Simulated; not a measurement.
# CsSb, PBE: a self-consistent calculation at fixed positions

Program: an electronic-structure code (development build), plane waves with its own PAW datasets. The cell is a known structure type with other elements put in, at an estimated volume. It was generated, and needn't be a real material.

## Input

Lengths are in Å, energies in eV and positions fractional. Keys for the starting density, mixing and convergence are left out.

```yaml
crystal:
  lattice:
    - [0.0, 3.361232, 3.361232]
    - [3.361232, 0.0, 3.361232]
    - [3.361232, 3.361232, 0.0]
  atoms:
    - { symbol: Cs, position: [0.0, 0.0, 0.0] }
    - { symbol: Sb, position: [0.5, 0.5, 0.5] }
kpoints:
  mp_grid: { grid: [5, 5, 5], shift: [0.0, 0.0, 0.0] }
magnetization:
  spin_polarized: false
scf:
  occupations: { method: cold, width: 0.1734 }
  lower_state_search: "off"
hamiltonian:
  pseudopotentials: { kind: paw }
  xc: pbe
basis:
  ecutwfc: 420
```

## Result

- Free energy: -12153.6070 eV per cell, -6076.8035 eV per atom (its zero depends on the PAW datasets)
- Energy extrapolated to zero smearing: -12153.6071 eV per cell
- Valence electrons: 24
- k-points at the start of the run: 10
- Spin: not polarised

Electrons near each atom are the smooth valence density's integral over a sphere (radii in Å: Cs 1.40, Sb 1.40). The spheres may overlap, only waves up to 11 Å⁻¹ are summed, and the values aren't ionic charges.

| Atom | Electrons |
|---|---|
| Cs 1 | 6.75 |
| Sb 2 | 13.06 |

Long-wave Fourier components of the smooth valence density, as its integral over the cell times exp(-iG·r), in electrons:

| h k l | d, Å | Re | Im |
|---|---|---|---|
| 1 1 1 | 3.881 | -6.17 | 0.00 |
| 0 1 0 | 3.881 | -6.17 | 0.00 |
| 1 0 0 | 3.881 | -6.17 | 0.00 |
| 0 0 1 | 3.881 | -6.17 | 0.00 |
| 0 1 1 | 3.361 | 13.4 | 0.00 |
| 1 0 1 | 3.361 | 13.4 | 0.00 |
| 1 1 0 | 3.361 | 13.4 | 0.00 |
| 1 2 1 | 2.377 | 8.62 | 0.00 |
| 2 1 1 | 2.377 | 8.62 | 0.00 |
| 0 1 -1 | 2.377 | 8.62 | 0.00 |
| 1 0 -1 | 2.377 | 8.62 | 0.00 |
| 1 1 2 | 2.377 | 8.62 | 0.00 |
| 1 -1 0 | 2.377 | 8.62 | 0.00 |
| 0 1 2 | 2.027 | -5.24 | 0.00 |

This state isn't known to be the ground state.
